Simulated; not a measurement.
# Ta2Cs2Cd2Se6, PBE: a self-consistent calculation at fixed positions

Program: an electronic-structure code (development build), plane waves with its own PAW datasets. The cell is a known structure type with other elements put in, then strained and with its atoms displaced. It was generated, and needn't be a real material.

## Input

Lengths are in Å, energies in eV and positions fractional. Keys for the starting density, mixing and convergence are left out.

```yaml
crystal:
  lattice:
    - [4.130906, 0.089737, -0.071563]
    - [1.898039, -7.545317, -0.035283]
    - [0.186973, 0.000698, -10.832245]
  atoms:
    - { symbol: Ta, position: [0.005189, 0.004115, 0.012809] }
    - { symbol: Ta, position: [0.039198, 0.005614, 0.496989] }
    - { symbol: Cs, position: [0.736885, 0.520434, 0.742275] }
    - { symbol: Cs, position: [0.288263, 0.457267, 0.25426] }
    - { symbol: Cd, position: [0.425516, 0.090048, 0.743406] }
    - { symbol: Cd, position: [0.468566, 0.917397, 0.251832] }
    - { symbol: Se, position: [0.365143, 0.246908, 0.964206] }
    - { symbol: Se, position: [0.615884, 0.734793, 0.456452] }
    - { symbol: Se, position: [0.643608, 0.754214, 0.049538] }
    - { symbol: Se, position: [0.305451, 0.230873, 0.540179] }
    - { symbol: Se, position: [0.035772, 0.877595, 0.725183] }
    - { symbol: Se, position: [0.946372, 0.128249, 0.256275] }
kpoints:
  mp_grid: { grid: [5, 3, 2], shift: [0.0, 0.5, 0.5] }
magnetization:
  spin_polarized: false
scf:
  occupations: { method: fermi_dirac }
  lower_state_search: "off"
hamiltonian:
  pseudopotentials: { kind: paw }
  xc: pbe
basis:
  ecutwfc: 420
```

## Result

- Free energy: -80534.2319 eV per cell, -6711.1860 eV per atom (its zero depends on the PAW datasets)
- Energy extrapolated to zero smearing: -80534.0539 eV per cell
- Valence electrons: 180
- k-points at the start of the run: 15
- Spin: not polarised

Electrons near each atom are the smooth valence density's integral over a sphere (radii in Å: Ta 1.40, Cs 1.40, Cd 1.40, Se 1.40). The spheres may overlap, only waves up to 11 Å⁻¹ are summed, and the values aren't ionic charges.

| Atom | Electrons |
|---|---|
| Ta 1 | 10.82 |
| Ta 2 | 11.07 |
| Cs 3 | 6.70 |
| Cs 4 | 6.73 |
| Cd 5 | 18.89 |
| Cd 6 | 18.91 |
| Se 7 | 15.00 |
| Se 8 | 14.99 |
| Se 9 | 15.03 |
| Se 10 | 15.28 |
| Se 11 | 15.12 |
| Se 12 | 15.20 |

Long-wave Fourier components of the smooth valence density, as its integral over the cell times exp(-iG·r), in electrons:

| h k l | d, Å | Re | Im |
|---|---|---|---|
| 0 0 1 | 10.827 | -4.74 | -3.02 |
| 0 1 0 | 7.585 | 62.5 | -2.74 |
| 0 1 1 | 6.215 | 8.55 | -1.74 |
| 0 1 -1 | 6.209 | -12.7 | -0.44 |
| 0 0 2 | 5.414 | -5.59 | -7.32 |
| 0 1 2 | 4.409 | -14.0 | -5.30 |
| 0 1 -2 | 4.404 | -20.1 | 5.57 |
| 1 0 0 | 4.026 | -19.8 | -14.2 |
| 1 1 0 | 3.938 | -28.5 | -17.5 |
| 1 0 1 | 3.816 | 8.59 | 9.31 |
| 0 2 0 | 3.792 | -10.8 | -5.73 |
| 1 1 1 | 3.741 | -23.3 | 3.66 |
| 1 0 -1 | 3.733 | -15.9 | 2.36 |
| 1 1 -1 | 3.662 | 21.3 | 13.9 |

This state isn't known to be the ground state.
